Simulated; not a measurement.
# F6KVLi2, a composed functional: a self-consistent calculation at fixed positions

Program: an electronic-structure code (development build), plane waves with its own PAW datasets. The cell is a known structure type with other elements put in, at an estimated volume. It was generated, and needn't be a real material.

## Input

Lengths are in Å, energies in eV and positions fractional. Keys for the starting density, mixing and convergence are left out.

```yaml
crystal:
  lattice:
    - [0.0, 4.03178, 4.03178]
    - [4.03178, 0.0, 4.03178]
    - [4.03178, 4.03178, 0.0]
  atoms:
    - { symbol: F, position: [0.785, 0.215, 0.215] }
    - { symbol: F, position: [0.215, 0.785, 0.215] }
    - { symbol: F, position: [0.215, 0.785, 0.785] }
    - { symbol: F, position: [0.785, 0.215, 0.785] }
    - { symbol: F, position: [0.215, 0.215, 0.785] }
    - { symbol: F, position: [0.785, 0.785, 0.215] }
    - { symbol: K, position: [0.5, 0.5, 0.5] }
    - { symbol: V, position: [0.0, 0.0, 0.0] }
    - { symbol: Li, position: [0.25, 0.25, 0.25] }
    - { symbol: Li, position: [0.75, 0.75, 0.75] }
kpoints:
  mp_grid: { grid: [2, 2, 2], shift: [0, 0, 0] }
magnetization:
  spin_polarized: false
scf:
  occupations: { method: fermi_dirac }
hamiltonian:
  pseudopotentials: { kind: paw }
  xc: { exchange: pbesol, correlation: pbesol, exx: { coeff: 0.114 } }
basis:
  ecutwfc: 420
```

## Result

The hybrid ran on the mesh above. Its free energy and density were then corrected to a 4×4×4 mesh, by adding the change that a PBEsol run showed between the two meshes.

- Free energy: -9628.2782 eV per cell, -962.8278 eV per atom (its zero depends on the PAW datasets)
- Valence electrons: 70
- k-points at the start of the run: 3
- Spin: not polarised

Electrons near each atom are the smooth valence density's integral over a sphere (radii in Å: F 0.96, K 1.40, V 1.40, Li 1.40). The spheres may overlap, only waves up to 11 Å⁻¹ are summed, and the values aren't ionic charges.

| Atom | Electrons |
|---|---|
| F 1 | 6.82 |
| F 2 | 6.82 |
| F 3 | 6.82 |
| F 4 | 6.82 |
| F 5 | 6.82 |
| F 6 | 6.82 |
| K 7 | 8.17 |
| V 8 | 16.12 |
| Li 9 | 2.15 |
| Li 10 | 2.15 |

Long-wave Fourier components of the smooth valence density, as its integral over the cell times exp(-iG·r), in electrons:

| h k l | d, Å | Re | Im |
|---|---|---|---|
| 0 0 1 | 4.655 | 11.8 | 0.00 |
| 0 1 0 | 4.655 | 11.8 | 0.00 |
| 1 0 0 | 4.655 | 11.8 | 0.00 |
| 1 1 1 | 4.655 | 11.8 | 0.00 |
| 0 1 1 | 4.032 | 25.7 | 0.00 |
| 1 0 1 | 4.032 | 25.7 | 0.00 |
| 1 1 0 | 4.032 | 25.7 | 0.00 |
| 0 1 -1 | 2.851 | 7.54 | 0.00 |
| 1 0 -1 | 2.851 | 7.54 | 0.00 |
| 1 1 2 | 2.851 | 7.54 | 0.00 |
| 1 2 1 | 2.851 | 7.54 | 0.00 |
| 1 -1 0 | 2.851 | 7.54 | 0.00 |
| 2 1 1 | 2.851 | 7.54 | 0.00 |
| 0 1 2 | 2.431 | 1.25 | 0.00 |

This state isn't known to be the ground state.
